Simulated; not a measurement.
# GeLiInH, r2SCAN: a self-consistent calculation at fixed positions

Program: an electronic-structure code (development build), plane waves with its own PAW datasets. The cell is a known structure type with other elements put in, then strained and with its atoms displaced. It was generated, and needn't be a real material.

## Input

Lengths are in Å, energies in eV and positions fractional. Keys for the starting density, mixing and convergence are left out.

```yaml
crystal:
  lattice:
    - [2.007003, 3.480069, 0.055962]
    - [-2.109911, 3.539483, 0.011465]
    - [0.053275, 0.046609, 4.748044]
  atoms:
    - { symbol: Ge, position: [0.3265, 0.332868, 0.440735] }
    - { symbol: Li, position: [0.00645, 0.000997, 0.993677] }
    - { symbol: In, position: [0.664424, 0.64127, 0.54945] }
    - { symbol: H, position: [0.670667, 0.665091, 0.872409] }
kpoints:
  mp_grid: { grid: [5, 5, 4], shift: [0.5, 0.0, 0.0] }
magnetization:
  spin_polarized: false
scf:
  occupations: { method: fermi_dirac, width: 0.066 }
  lower_state_search: "off"
hamiltonian:
  pseudopotentials: { kind: paw }
  xc: r2scan
basis:
  ecutwfc: 500
```

## Result

- Free energy: -10133.9641 eV per cell, -2533.4910 eV per atom (its zero depends on the PAW datasets)
- Energy extrapolated to zero smearing: -10133.9543 eV per cell
- Valence electrons: 31
- k-points at the start of the run: 51
- Spin: not polarised

Electrons near each atom are the smooth valence density's integral over a sphere (radii in Å: Ge 1.40, Li 1.40, In 1.40, H 0.66). The spheres may overlap, only waves up to 11 Å⁻¹ are summed, and the values aren't ionic charges.

| Atom | Electrons |
|---|---|
| Ge 1 | 13.24 |
| Li 2 | 2.35 |
| In 3 | 12.10 |
| H 4 | 0.74 |

Long-wave Fourier components of the smooth valence density, as its integral over the cell times exp(-iG·r), in electrons:

| h k l | d, Å | Re | Im |
|---|---|---|---|
| 0 0 1 | 4.747 | -17.9 | -0.53 |
| 0 1 0 | 3.596 | -9.31 | -1.86 |
| 1 1 0 | 3.508 | -7.15 | 0.09 |
| 1 0 0 | 3.505 | -7.74 | -1.41 |
| 0 1 -1 | 2.879 | 15.4 | 2.57 |
| 1 0 1 | 2.859 | 3.71 | 2.47 |
| 0 1 1 | 2.853 | 5.08 | 2.78 |
| 1 1 1 | 2.848 | 13.9 | -0.52 |
| 1 1 -1 | 2.795 | 3.13 | -2.33 |
| 1 0 -1 | 2.781 | 14.1 | 1.95 |
| 0 0 2 | 2.373 | 12.6 | 2.94 |
| 1 2 0 | 2.059 | 14.0 | 1.89 |
| 1 -1 0 | 2.057 | 14.2 | -0.48 |
| 2 1 0 | 2.008 | 13.8 | 1.38 |

This state isn't known to be the ground state.
